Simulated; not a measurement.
# Sr4Zn2N4, r2SCAN: a self-consistent calculation at fixed positions

Program: an electronic-structure code (development build), plane waves with its own PAW datasets. The cell is a known structure type with other elements put in, at an estimated volume, with no exact symmetry. It was generated, and needn't be a real material.

## Input

Lengths are in Å, energies in eV and positions fractional. Keys for the starting density, mixing and convergence are left out.

```yaml
crystal:
  lattice:
    - [-0.03363958, 7.73511566, 0.01229917]
    - [3.94377011, -0.01681979, -0.01168725]
    - [1.98307499, 1.91505634, -6.51922624]
  atoms:
    - { symbol: Sr, position: [0.161014, 0.347015, 0.321796] }
    - { symbol: Sr, position: [0.673473, 0.363485, 0.305199] }
    - { symbol: Sr, position: [0.334813, 0.659651, 0.685352] }
    - { symbol: Sr, position: [0.829183, 0.638442, 0.699116] }
    - { symbol: Zn, position: [0.993765, 0.00625, 0.004384] }
    - { symbol: Zn, position: [0.497369, 0.01659, 0.966348] }
    - { symbol: "N", position: [0.080499, 0.130876, 0.680721] }
    - { symbol: "N", position: [0.57786, 0.141715, 0.703282] }
    - { symbol: "N", position: [0.432872, 0.891577, 0.297384] }
    - { symbol: "N", position: [0.926893, 0.860953, 0.286901] }
kpoints:
  mp_grid: { grid: [3, 5, 3], shift: [0.5, 0.5, 0.0] }
magnetization:
  spin_polarized: false
scf:
  occupations: { method: fermi_dirac, width: 0.0373 }
  lower_state_search: "off"
hamiltonian:
  pseudopotentials: { kind: paw }
  xc: r2scan
basis:
  ecutwfc: 500
```

## Result

- Free energy: -22416.8333 eV per cell, -2241.6833 eV per atom (its zero depends on the PAW datasets)
- Energy extrapolated to zero smearing: -22416.8333 eV per cell
- Valence electrons: 84
- k-points at the start of the run: 23
- Spin: not polarised

Electrons near each atom are the smooth valence density's integral over a sphere (radii in Å: Sr 1.40, Zn 1.40, N 1.02). The spheres may overlap, only waves up to 11 Å⁻¹ are summed, and the values aren't ionic charges.

| Atom | Electrons |
|---|---|
| Sr 1 | 8.12 |
| Sr 2 | 8.08 |
| Sr 3 | 8.09 |
| Sr 4 | 8.05 |
| Zn 5 | 11.62 |
| Zn 6 | 11.87 |
| N 7 | 4.68 |
| N 8 | 4.87 |
| N 9 | 4.62 |
| N 10 | 4.75 |

Long-wave Fourier components of the smooth valence density, as the integral over the cell of the density times exp(-iG·r), in electrons:

| h k l | d, Å | Re | Im |
|---|---|---|---|
| 1 0 0 | 7.422 | 0.17 | 0.77 |
| 0 0 1 | 6.516 | 3.39 | 1.83 |
| 1 0 1 | 5.768 | 0.19 | -1.46 |
| 1 0 -1 | 4.329 | -0.53 | 4.39 |
| 0 1 1 | 3.781 | 14.6 | 0.90 |
| 0 1 0 | 3.768 | 16.0 | -1.67 |
| 2 0 0 | 3.711 | 16.6 | 0.41 |
| 2 0 1 | 3.704 | 13.9 | 2.89 |
| 1 -1 0 | 3.491 | -0.40 | -1.50 |
| 1 1 1 | 3.472 | 0.36 | 0.68 |
| 1 0 2 | 3.351 | 0.96 | -5.94 |
| 1 -1 -1 | 3.275 | -0.03 | 1.35 |
| 0 0 2 | 3.258 | -10.7 | 2.39 |
| 1 1 0 | 3.243 | -0.60 | -0.60 |

This state isn't known to be the ground state.
